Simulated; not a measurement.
# I6B2, r2SCAN: a self-consistent calculation at fixed positions

Program: an electronic-structure code (development build), plane waves with its own PAW datasets. The cell is a known structure type with other elements put in, at an estimated volume. It was generated, and needn't be a real material.

## Input

Lengths are in Å, energies in eV and positions fractional. Keys for the starting density, mixing and convergence are left out.

```yaml
crystal:
  lattice:
    - [7.186175, 0.0, 0.0]
    - [-3.593087, 6.223411, 0.0]
    - [0.0, 0.0, 7.699954]
  atoms:
    - { symbol: I, position: [0.3333, 0.0, 0.25] }
    - { symbol: I, position: [0.3333, 0.3333, 0.75] }
    - { symbol: I, position: [0.0, 0.3333, 0.25] }
    - { symbol: I, position: [0.6667, 0.0, 0.75] }
    - { symbol: I, position: [0.6667, 0.6667, 0.25] }
    - { symbol: I, position: [0.0, 0.6667, 0.75] }
    - { symbol: B, position: [0.3333, 0.6667, 0.25] }
    - { symbol: B, position: [0.6666, 0.3333, 0.75] }
kpoints:
  mp_grid: { grid: [3, 3, 3], shift: [0.0, 0.0, 0.5] }
magnetization:
  spin_polarized: false
scf:
  occupations: { method: gaussian, width: 0.02 }
  lower_state_search: "off"
hamiltonian:
  pseudopotentials: { kind: paw }
  xc: r2scan
basis:
  ecutwfc: 500
```

## Result

- Free energy: -45479.4621 eV per cell, -5684.9328 eV per atom (its zero depends on the PAW datasets)
- Energy extrapolated to zero smearing: -45479.4621 eV per cell
- Valence electrons: 108
- k-points at the start of the run: 10
- Spin: not polarised

Electrons near each atom are the smooth valence density's integral over a sphere (radii in Å: I 1.40, B 1.15). The spheres may overlap, only waves up to 11 Å⁻¹ are summed, and the values aren't ionic charges.

| Atom | Electrons |
|---|---|
| I 1 | 15.00 |
| I 2 | 15.00 |
| I 3 | 15.00 |
| I 4 | 15.00 |
| I 5 | 15.00 |
| I 6 | 15.00 |
| B 7 | 2.16 |
| B 8 | 2.16 |

Long-wave Fourier components of the smooth valence density, as its integral over the cell times exp(-iG·r), in electrons:

| h k l | d, Å | Re | Im |
|---|---|---|---|
| 0 1 0 | 6.223 | -2.29 | 0.00 |
| 1 0 0 | 6.223 | -2.29 | 0.00 |
| 1 -1 0 | 6.223 | -2.29 | 0.00 |
| 0 1 1 | 4.840 | 3.47 | 0.00 |
| 0 1 -1 | 4.840 | -3.47 | 0.00 |
| 1 0 1 | 4.840 | -3.47 | 0.00 |
| 1 0 -1 | 4.840 | 3.47 | 0.00 |
| 1 -1 1 | 4.840 | 3.47 | 0.00 |
| 1 -1 -1 | 4.840 | -3.47 | 0.00 |
| 0 0 2 | 3.850 | -75.5 | 0.00 |
| 1 1 0 | 3.593 | -31.7 | 0.00 |
| 1 -2 0 | 3.593 | -31.7 | 0.00 |
| 2 -1 0 | 3.593 | -31.7 | 0.00 |
| 0 1 2 | 3.274 | 1.40 | 0.00 |

This state isn't known to be the ground state.
